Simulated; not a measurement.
# Fe2Se2, r2SCAN +U: a self-consistent calculation at fixed positions

Program: an electronic-structure code (development build), plane waves with its own PAW datasets. The cell is a known structure type with other elements put in, at an estimated volume. It was generated, and needn't be a real material.

## Input

Lengths are in Å, energies in eV and positions fractional. Keys for the starting density, mixing and convergence are left out.

```yaml
crystal:
  lattice:
    - [5.40755487, 2.70377744, 2.70377744]
    - [2.70377744, 5.40755487, 2.70377744]
    - [2.70377744, 2.70377744, 5.40755487]
  atoms:
    - { symbol: Fe, position: [0.0, 0.0, 0.0], spin: 4.0 }
    - { symbol: Fe, position: [0.5, 0.5, 0.5], spin: 4.0 }
    - { symbol: Se, position: [0.25, 0.25, 0.25] }
    - { symbol: Se, position: [0.75, 0.75, 0.75] }
kpoints:
  mp_grid: { grid: [6, 6, 6], shift: [0.5, 0.5, 0.5] }
magnetization:
  spin_polarized: true
scf:
  occupations: { method: fermi_dirac }
  lower_state_search: full
hamiltonian:
  pseudopotentials: { kind: paw }
  xc: r2scan
  hubbard:
    projectors: all-electron-ortho-atomic
    sites: [{ species: Fe, l: d, u_eff: 2.21 }]
basis:
  ecutwfc: 500
```

## Result

- Free energy: -19927.7747 eV per cell, -4981.9437 eV per atom (its zero depends on the PAW datasets)
- Energy extrapolated to zero smearing: -19927.7746 eV per cell
- Valence electrons: 64
- k-points at the start of the run: 108 (the crystal's symmetry wasn't imposed)
- Spin: collinear
- Total spin moment of the cell: about 0.0 μB

Electrons near each atom are the smooth valence density's integral over a sphere (radii in Å: Fe 1.40, Se 1.40). The spheres may overlap, only waves up to 11 Å⁻¹ are summed, and the values aren't ionic charges. The spin moments are the program's own, from other spheres that don't overlap.

| Atom | Electrons | Spin moment, μB |
|---|---|---|
| Fe 1 | 14.97 | -3.54 |
| Fe 2 | 14.97 | 3.54 |
| Se 3 | 15.20 | 0.00 |
| Se 4 | 15.20 | 0.00 |

Long-wave Fourier components of the smooth valence density, as the integral over the cell of the density times exp(-iG·r), in electrons:

| h k l | d, Å | Re | Im |
|---|---|---|---|
| 0 0 1 | 3.261 | 0.08 | 0.00 |
| 0 1 0 | 3.261 | -0.02 | 0.00 |
| 1 0 0 | 3.261 | -0.08 | 0.00 |
| 2 2 2 | 3.122 | 0.60 | 0.00 |
| 0 1 1 | 3.122 | 0.65 | 0.00 |
| 1 0 1 | 3.122 | 0.68 | 0.00 |
| 1 1 0 | 3.122 | 0.62 | 0.00 |
| 1 1 2 | 2.704 | 41.6 | 0.00 |
| 1 2 1 | 2.704 | 41.4 | 0.00 |
| 2 1 1 | 2.704 | 41.6 | 0.00 |
| 2 2 1 | 2.481 | 0.05 | 0.00 |
| 1 2 2 | 2.481 | -0.03 | 0.00 |
| 3 3 3 | 2.081 | 0.02 | 0.00 |
| 2 2 3 | 2.081 | 0.20 | 0.00 |

This state isn't known to be the ground state.
